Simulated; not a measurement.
# CaO2, r2SCAN: a self-consistent calculation at fixed positions

Program: an electronic-structure code (development build), plane waves with its own PAW datasets. The cell is a known structure type with other elements put in, at an estimated volume. It was generated, and needn't be a real material.

## Input

Lengths are in Å, energies in eV and positions fractional. Keys for the starting density, mixing and convergence are left out.

```yaml
crystal:
  lattice:
    - [0.0, 2.67748, 2.67748]
    - [2.67748, 0.0, 2.67748]
    - [2.67748, 2.67748, 0.0]
  atoms:
    - { symbol: Ca, position: [0.0, 0.0, 0.0] }
    - { symbol: O, position: [0.25, 0.25, 0.25] }
    - { symbol: O, position: [0.75, 0.75, 0.75] }
kpoints:
  mp_grid: { grid: [6, 6, 6], shift: [0.0, 0.0, 0.0] }
magnetization:
  spin_polarized: false
scf:
  occupations: { method: gaussian, width: 0.0235 }
  lower_state_search: "off"
hamiltonian:
  pseudopotentials: { kind: paw }
  xc: r2scan
basis:
  ecutwfc: 500
```

## Result

- Free energy: -2957.4559 eV per cell, -985.8186 eV per atom (its zero depends on the PAW datasets)
- Energy extrapolated to zero smearing: -2957.4545 eV per cell
- Valence electrons: 22
- k-points at the start of the run: 16
- Spin: not polarised

Electrons near each atom are the smooth valence density's integral over a sphere (radii in Å: Ca 1.40, O 0.95). The spheres may overlap, only waves up to 11 Å⁻¹ are summed, and the values aren't ionic charges.

| Atom | Electrons |
|---|---|
| Ca 1 | 8.76 |
| O 2 | 5.45 |
| O 3 | 5.45 |

Long-wave Fourier components of the smooth valence density, as the integral over the cell of the density times exp(-iG·r), in electrons:

| h k l | d, Å | Re | Im |
|---|---|---|---|
| 0 0 1 | 3.092 | 5.81 | 0.00 |
| 0 1 0 | 3.092 | 5.81 | 0.00 |
| 1 0 0 | 3.092 | 5.81 | 0.00 |
| 1 1 1 | 3.092 | 5.81 | 0.00 |
| 0 1 1 | 2.678 | -3.03 | 0.00 |
| 1 0 1 | 2.678 | -3.03 | 0.00 |
| 1 1 0 | 2.678 | -3.03 | 0.00 |
| 0 1 -1 | 1.893 | 8.74 | 0.00 |
| 1 0 -1 | 1.893 | 8.74 | 0.00 |
| 1 1 2 | 1.893 | 8.74 | 0.00 |
| 1 2 1 | 1.893 | 8.74 | 0.00 |
| 1 -1 0 | 1.893 | 8.74 | 0.00 |
| 2 1 1 | 1.893 | 8.74 | 0.00 |
| 1 1 -1 | 1.615 | 2.40 | 0.00 |

This state isn't known to be the ground state.
